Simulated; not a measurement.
# N4S4C4Eu2, LDA: a self-consistent calculation at fixed positions

Program: an electronic-structure code (development build), plane waves with its own PAW datasets. The cell matches entry 1532302 of the Crystallography Open Database, at 0.971 times its volume per atom.

## Input

Lengths are in Å, energies in eV and positions fractional. Keys for the starting density, mixing and convergence are left out.

```yaml
crystal:
  lattice:
    - [4.8482022, 3.2714102, 0.0]
    - [4.8482022, -3.2714102, 0.0]
    - [0.22269155, 0.0, -8.07347205]
  atoms:
    - { symbol: "N", position: [0.7179, 0.1629, 0.4466] }
    - { symbol: "N", position: [0.8371, 0.2821, 0.0534] }
    - { symbol: "N", position: [0.2821, 0.8371, 0.5534] }
    - { symbol: "N", position: [0.1629, 0.7179, 0.9466] }
    - { symbol: S, position: [0.2408, 0.3502, 0.3258] }
    - { symbol: S, position: [0.6498, 0.7592, 0.1742] }
    - { symbol: S, position: [0.7592, 0.6498, 0.6742] }
    - { symbol: S, position: [0.3502, 0.2408, 0.8258] }
    - { symbol: C, position: [0.5194, 0.2444, 0.398] }
    - { symbol: C, position: [0.7556, 0.4806, 0.102] }
    - { symbol: C, position: [0.4806, 0.7556, 0.602] }
    - { symbol: C, position: [0.2444, 0.5194, 0.898] }
    - { symbol: Eu, position: [0.09767, 0.90233, 0.25] }
    - { symbol: Eu, position: [0.90233, 0.09767, 0.75] }
kpoints:
  mp_grid: { grid: [4, 4, 3], shift: [0.5, 0.5, 0.5] }
magnetization:
  spin_polarized: false
scf:
  occupations: { method: fermi_dirac }
  lower_state_search: "off"
hamiltonian:
  pseudopotentials: { kind: paw }
  xc: lda
basis:
  ecutwfc: 420
```

## Result

- Free energy: -23068.4009 eV per cell, -1647.7429 eV per atom (its zero depends on the PAW datasets)
- Energy extrapolated to zero smearing: -23067.4584 eV per cell
- Valence electrons: 94
- k-points at the start of the run: 16
- Spin: not polarised

Electrons near each atom are the smooth valence density's integral over a sphere (radii in Å: N 1.02, S 1.32, C 1.06, Eu 1.40). The spheres may overlap, only waves up to 11 Å⁻¹ are summed, and the values aren't ionic charges.

| Atom | Electrons |
|---|---|
| N 1 | 5.37 |
| N 2 | 5.37 |
| N 3 | 5.37 |
| N 4 | 5.37 |
| S 5 | 5.66 |
| S 6 | 5.66 |
| S 7 | 5.66 |
| S 8 | 5.66 |
| C 9 | 4.93 |
| C 10 | 4.93 |
| C 11 | 4.93 |
| C 12 | 4.93 |
| Eu 13 | 14.70 |
| Eu 14 | 14.70 |

Long-wave Fourier components of the smooth valence density, as its integral over the cell times exp(-iG·r), in electrons:

| h k l | d, Å | Re | Im |
|---|---|---|---|
| 0 1 0 | 5.423 | 14.1 | 0.00 |
| 1 0 0 | 5.423 | 14.1 | 0.00 |
| 1 1 0 | 4.846 | 25.4 | 0.00 |
| 0 1 1 | 4.534 | -1.26 | 0.00 |
| 1 0 1 | 4.534 | 1.26 | 0.00 |
| 0 1 -1 | 4.470 | -15.0 | 0.00 |
| 1 0 -1 | 4.470 | 15.0 | 0.00 |
| 0 0 2 | 4.037 | -16.5 | 0.00 |
| 1 -1 0 | 3.271 | 1.29 | 0.00 |
| 0 1 2 | 3.262 | -2.41 | 0.00 |
| 1 0 2 | 3.262 | -2.41 | 0.00 |
| 0 1 -2 | 3.214 | -26.3 | 0.00 |
| 1 0 -2 | 3.214 | -26.3 | 0.00 |
| 1 1 2 | 3.145 | -26.1 | 0.00 |

This state isn't known to be the ground state.
